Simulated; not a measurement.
# La2Rb2O4, a composed functional: a self-consistent calculation at fixed positions

Program: an electronic-structure code (development build), plane waves with its own PAW datasets. The cell is strained, with displaced atoms. It was generated, and needn't be a real material.

## Input

Lengths are in Å, energies in eV and positions fractional. Keys for the starting density, mixing and convergence are left out.

```yaml
crystal:
  lattice:
    - [5.787975, 3.462706, 0.101404]
    - [-1.777951, 3.200518, 0.034272]
    - [-0.016915, -2.074152, 6.503045]
  atoms:
    - { symbol: La, position: [0.238953, 0.763945, 0.483331] }
    - { symbol: La, position: [0.754253, 0.261352, 0.51049] }
    - { symbol: Rb, position: [0.014953, 0.967268, 0.006917] }
    - { symbol: Rb, position: [0.492969, 0.493514, 0.005074] }
    - { symbol: O, position: [0.132364, 0.34089, 0.667249] }
    - { symbol: O, position: [0.602328, 0.80107, 0.660999] }
    - { symbol: O, position: [0.384638, 0.197706, 0.347177] }
    - { symbol: O, position: [0.888544, 0.664465, 0.350607] }
kpoints:
  mp_grid: { grid: [3, 5, 3], shift: [0.0, 0.0, 0.5] }
magnetization:
  spin_polarized: false
scf:
  occupations: { method: fermi_dirac, width: 0.0963 }
  lower_state_search: "off"
hamiltonian:
  pseudopotentials: { kind: paw }
  xc:
    exchange: { pbe: { weight: 1.0, kappa: 0.521, mu: 0.1819 } }
    correlation: { pbe: { weight: 1.0, beta: 0.0443 } }
basis:
  ecutwfc: 420
```

## Result

- Free energy: -21199.5847 eV per cell, -2649.9481 eV per atom (its zero depends on the PAW datasets)
- Energy extrapolated to zero smearing: -21199.5847 eV per cell
- Valence electrons: 64
- k-points at the start of the run: 23
- Spin: not polarised

Electrons near each atom are the smooth valence density's integral over a sphere (radii in Å: La 1.40, Rb 1.40, O 0.95). The spheres may overlap, only waves up to 11 Å⁻¹ are summed, and the values aren't ionic charges.

| Atom | Electrons |
|---|---|
| La 1 | 8.43 |
| La 2 | 8.37 |
| Rb 3 | 7.47 |
| Rb 4 | 7.47 |
| O 5 | 5.62 |
| O 6 | 5.62 |
| O 7 | 5.64 |
| O 8 | 5.65 |

Long-wave Fourier components of the smooth valence density, as the integral over the cell of the density times exp(-iG·r), in electrons:

| h k l | d, Å | Re | Im |
|---|---|---|---|
| 1 0 0 | 6.675 | 0.11 | -1.97 |
| 0 0 1 | 6.534 | -15.4 | -0.32 |
| 1 0 -1 | 5.036 | 0.29 | 0.01 |
| 1 0 1 | 4.373 | -0.85 | -1.22 |
| 0 1 0 | 3.540 | -2.12 | 0.94 |
| 0 1 -1 | 3.507 | 0.78 | 0.96 |
| 2 0 0 | 3.338 | 2.18 | -0.77 |
| 0 0 2 | 3.267 | 10.5 | 0.34 |
| 1 1 -1 | 3.199 | 3.24 | 1.86 |
| 2 0 -1 | 3.157 | 0.72 | -0.23 |
| 1 -1 0 | 3.134 | 5.28 | -2.15 |
| 1 1 0 | 3.121 | 0.30 | 0.75 |
| 1 0 -2 | 3.112 | -0.48 | -0.56 |
| 1 -1 1 | 3.018 | -1.27 | 0.25 |

This state isn't known to be the ground state.
